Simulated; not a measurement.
# Au4Pb2P4Ge2Ba2Zn2, PBE: a self-consistent calculation at fixed positions

Program: an electronic-structure code (development build), plane waves with its own PAW datasets. The cell is a stack of two films. It was generated, and needn't be a real material.

## Input

Lengths are in Å, energies in eV and positions fractional. Keys for the starting density, mixing and convergence are left out.

```yaml
crystal:
  lattice:
    - [5.075416, 0.052016, 0.040174]
    - [0.104716, 10.269992, 0.17519]
    - [0.058448, 0.126606, 7.351687]
  atoms:
    - { symbol: Au, position: [0.787137, 0.380887, 0.391635] }
    - { symbol: Au, position: [0.618274, 0.86353, 0.235498] }
    - { symbol: Au, position: [0.202771, 0.606759, 0.341962] }
    - { symbol: Au, position: [0.204578, 0.102522, 0.343772] }
    - { symbol: Pb, position: [0.162453, 0.349702, 0.069182] }
    - { symbol: Pb, position: [0.076733, 0.860678, 0.087031] }
    - { symbol: P, position: [0.811785, 0.575062, 0.442466] }
    - { symbol: P, position: [0.582747, 0.073169, 0.208086] }
    - { symbol: P, position: [0.579264, 0.660862, 0.206885] }
    - { symbol: P, position: [0.847101, 0.145567, 0.433065] }
    - { symbol: Ge, position: [0.177115, 0.703507, 0.577786] }
    - { symbol: Ge, position: [0.201523, 0.191693, 0.872519] }
    - { symbol: Ba, position: [0.650218, 0.452198, 0.7448] }
    - { symbol: Ba, position: [0.686191, 0.947445, 0.719446] }
    - { symbol: Zn, position: [0.150954, 0.207287, 0.602237] }
    - { symbol: Zn, position: [0.16201, 0.702358, 0.878895] }
kpoints:
  mp_grid: { grid: [4, 2, 3], shift: [0.5, 0.0, 0.5] }
magnetization:
  spin_polarized: false
scf:
  occupations: { method: fermi_dirac }
  lower_state_search: "off"
hamiltonian:
  pseudopotentials: { kind: paw }
  xc: pbe
basis:
  ecutwfc: 420
```

## Result

- Free energy: -106548.1697 eV per cell, -6659.2606 eV per atom (its zero depends on the PAW datasets)
- Energy extrapolated to zero smearing: -106548.0586 eV per cell
- Valence electrons: 196
- k-points at the start of the run: 12
- Spin: not polarised

Electrons near each atom are the smooth valence density's integral over a sphere (radii in Å: Au 1.40, Pb 1.40, P 1.39, Ge 1.40, Ba 1.40, Zn 1.40). The spheres may overlap, only waves up to 11 Å⁻¹ are summed, and the values aren't ionic charges.

| Atom | Electrons |
|---|---|
| Au 1 | 18.28 |
| Au 2 | 18.45 |
| Au 3 | 18.66 |
| Au 4 | 18.65 |
| Pb 5 | 12.24 |
| Pb 6 | 12.25 |
| P 7 | 5.92 |
| P 8 | 5.25 |
| P 9 | 5.31 |
| P 10 | 5.91 |
| Ge 11 | 13.76 |
| Ge 12 | 13.54 |
| Ba 13 | 7.51 |
| Ba 14 | 7.37 |
| Zn 15 | 12.22 |
| Zn 16 | 11.55 |

Long-wave Fourier components of the smooth valence density, as its integral over the cell times exp(-iG·r), in electrons:

| h k l | d, Å | Re | Im |
|---|---|---|---|
| 0 1 0 | 10.264 | 0.46 | 1.92 |
| 0 0 1 | 7.348 | -19.9 | -34.5 |
| 0 1 1 | 6.073 | 21.6 | 2.53 |
| 0 1 -1 | 5.881 | 3.36 | 11.7 |
| 0 2 0 | 5.132 | -22.7 | -8.60 |
| 1 0 0 | 5.074 | 27.8 | -37.3 |
| 1 1 0 | 4.585 | -8.40 | -11.5 |
| 1 -1 0 | 4.513 | -6.03 | 5.78 |
| 0 2 1 | 4.276 | 2.93 | 9.74 |
| 1 0 1 | 4.206 | 5.64 | -4.36 |
| 1 0 -1 | 4.146 | -10.6 | -15.0 |
| 0 2 -1 | 4.142 | -18.9 | 40.9 |
| 1 1 1 | 3.942 | -20.1 | 22.8 |
| 1 -1 -1 | 3.848 | 7.88 | -4.04 |

This state isn't known to be the ground state.
